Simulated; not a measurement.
# Ir2CoC6N6, r2SCAN: a self-consistent calculation at fixed positions

Program: an electronic-structure code (development build), plane waves with its own PAW datasets. The cell is a known structure type with other elements put in, then strained and with its atoms displaced. It was generated, and needn't be a real material.

## Input

Lengths are in Å, energies in eV and positions fractional. Keys for the starting density, mixing and convergence are left out.

```yaml
crystal:
  lattice:
    - [0.062844, 4.962094, 4.880208]
    - [5.057378, -0.053203, 4.996255]
    - [4.97744, 4.998203, 0.026735]
  atoms:
    - { symbol: Ir, position: [0.503628, 0.507502, 0.494019] }
    - { symbol: Ir, position: [0.247034, 0.242321, 0.251615] }
    - { symbol: Co, position: [0.99663, 0.006457, 0.9977] }
    - { symbol: C, position: [0.815184, 0.182335, 0.195575] }
    - { symbol: C, position: [0.798256, 0.181191, 0.824238] }
    - { symbol: C, position: [0.184995, 0.804705, 0.822708] }
    - { symbol: C, position: [0.187322, 0.808421, 0.18999] }
    - { symbol: C, position: [0.813869, 0.820933, 0.181278] }
    - { symbol: C, position: [0.196397, 0.185064, 0.805304] }
    - { symbol: "N", position: [0.689024, 0.31576, 0.301395] }
    - { symbol: "N", position: [0.690117, 0.311805, 0.687838] }
    - { symbol: "N", position: [0.291595, 0.705341, 0.685875] }
    - { symbol: "N", position: [0.3119, 0.696025, 0.30643] }
    - { symbol: "N", position: [0.683528, 0.696768, 0.29948] }
    - { symbol: "N", position: [0.2977, 0.310565, 0.69454] }
kpoints:
  mp_grid: { grid: [3, 3, 3], shift: [0.5, 0.0, 0.0] }
magnetization:
  spin_polarized: false
scf:
  occupations: { method: fermi_dirac }
  lower_state_search: "off"
hamiltonian:
  pseudopotentials: { kind: paw }
  xc: r2scan
basis:
  ecutwfc: 500
```

## Result

- Free energy: -32833.9939 eV per cell, -2188.9329 eV per atom (its zero depends on the PAW datasets)
- Energy extrapolated to zero smearing: -32833.7667 eV per cell
- Valence electrons: 105
- k-points at the start of the run: 14
- Spin: not polarised

Electrons near each atom are the smooth valence density's integral over a sphere (radii in Å: Ir 1.40, Co 1.39, C 1.06, N 1.02). The spheres may overlap, only waves up to 11 Å⁻¹ are summed, and the values aren't ionic charges.

| Atom | Electrons |
|---|---|
| Ir 1 | 17.33 |
| Ir 2 | 15.42 |
| Co 3 | 18.56 |
| C 4 | 4.49 |
| C 5 | 4.37 |
| C 6 | 4.52 |
| C 7 | 4.42 |
| C 8 | 4.33 |
| C 9 | 4.81 |
| N 10 | 5.41 |
| N 11 | 5.35 |
| N 12 | 5.42 |
| N 13 | 5.41 |
| N 14 | 5.39 |
| N 15 | 5.55 |

Long-wave Fourier components of the smooth valence density, as its integral over the cell times exp(-iG·r), in electrons:

| h k l | d, Å | Re | Im |
|---|---|---|---|
| 0 1 0 | 5.838 | 0.40 | -14.1 |
| 1 1 1 | 5.755 | -2.27 | 14.7 |
| 0 0 1 | 5.713 | -0.39 | -15.2 |
| 1 0 0 | 5.657 | -0.46 | -14.1 |
| 1 0 1 | 5.006 | 33.8 | 1.78 |
| 0 1 1 | 4.984 | 33.6 | -0.83 |
| 1 1 0 | 4.923 | 33.5 | -1.75 |
| 1 2 1 | 3.554 | 30.5 | -0.26 |
| 0 1 -1 | 3.542 | 30.4 | -0.90 |
| 1 -1 0 | 3.538 | 30.1 | 0.56 |
| 1 1 2 | 3.527 | 30.6 | 1.30 |
| 2 1 1 | 3.479 | 30.1 | 0.39 |
| 1 0 -1 | 3.453 | 29.5 | -0.28 |
| 1 -1 1 | 3.039 | 3.79 | -10.0 |

This state isn't known to be the ground state.
